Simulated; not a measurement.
# TlRbC4Ag6, a composed functional: a self-consistent calculation at fixed positions

Program: an electronic-structure code (development build), plane waves with its own PAW datasets. The cell is a crystal's, with a point defect. It was generated, and needn't be a real material.

## Input

Lengths are in Å, energies in eV and positions fractional. Keys for the starting density, mixing and convergence are left out.

```yaml
crystal:
  lattice:
    - [1.663842, 2.896549, -0.044891]
    - [-1.740725, 2.940937, -0.045293]
    - [0.002308, -0.299542, 19.959724]
  atoms:
    - { symbol: Tl, position: [0.988858, 0.014877, 0.253696] }
    - { symbol: Rb, position: [0.0111, 0.020539, 0.750303] }
    - { symbol: C, position: [0.286791, 0.325817, 0.575856] }
    - { symbol: C, position: [0.681084, 0.656984, 0.070806] }
    - { symbol: C, position: [0.309217, 0.36529, 0.930369] }
    - { symbol: C, position: [0.657365, 0.654895, 0.427169] }
    - { symbol: Ag, position: [0.330693, 0.353179, 0.135971] }
    - { symbol: Ag, position: [0.674963, 0.679513, 0.630952] }
    - { symbol: Ag, position: [0.321735, 0.304264, 0.3636] }
    - { symbol: Ag, position: [0.688653, 0.627708, 0.869107] }
    - { symbol: Ag, position: [0.991382, 0.981034, 0.995909] }
    - { symbol: Ag, position: [0.014477, 0.987134, 0.50326] }
kpoints:
  mp_grid: { grid: [6, 6, 1], shift: [0.0, 0.5, 0.5] }
magnetization:
  spin_polarized: false
scf:
  occupations: { method: fermi_dirac, width: 0.0731 }
  lower_state_search: "off"
hamiltonian:
  pseudopotentials: { kind: paw }
  xc: { exchange: r2scan, correlation: pbe }
total_charge: -1
basis:
  ecutwfc: 500
```

## Result

- Free energy: -61329.2607 eV per cell, -5110.7717 eV per atom (its zero depends on the PAW datasets)
- Energy extrapolated to zero smearing: -61329.2139 eV per cell
- Valence electrons: 153
- k-points at the start of the run: 18
- Spin: not polarised

Electrons near each atom are the smooth valence density's integral over a sphere (radii in Å: Tl 1.40, Rb 1.40, C 1.06, Ag 1.40). The spheres may overlap, only waves up to 11 Å⁻¹ are summed, and the values aren't ionic charges.

| Atom | Electrons |
|---|---|
| Tl 1 | 11.38 |
| Rb 2 | 7.66 |
| C 3 | 3.51 |
| C 4 | 3.38 |
| C 5 | 3.50 |
| C 6 | 3.39 |
| Ag 7 | 18.11 |
| Ag 8 | 18.32 |
| Ag 9 | 18.17 |
| Ag 10 | 18.26 |
| Ag 11 | 18.13 |
| Ag 12 | 18.07 |

Long-wave Fourier components of the smooth valence density, as its integral over the cell times exp(-iG·r), in electrons:

| h k l | d, Å | Re | Im |
|---|---|---|---|
| 0 0 1 | 19.953 | -0.15 | -3.93 |
| 0 0 2 | 9.976 | 17.7 | 0.65 |
| 0 0 3 | 6.651 | 1.34 | 9.08 |
| 0 0 4 | 4.988 | -17.8 | -0.70 |
| 0 0 5 | 3.990 | -0.66 | 2.21 |
| 0 0 6 | 3.325 | 22.6 | 1.99 |
| 0 1 0 | 2.974 | 4.84 | -0.14 |
| 0 1 -1 | 2.948 | 23.0 | 4.02 |
| 0 1 1 | 2.935 | -33.1 | -3.27 |
| 1 1 0 | 2.917 | 4.13 | -0.41 |
| 1 0 0 | 2.907 | 10.1 | -0.12 |
| 1 1 -1 | 2.899 | -23.8 | 4.94 |
| 1 0 -1 | 2.883 | 28.6 | 3.12 |
| 1 1 1 | 2.874 | 31.8 | 2.07 |

This state isn't known to be the ground state.
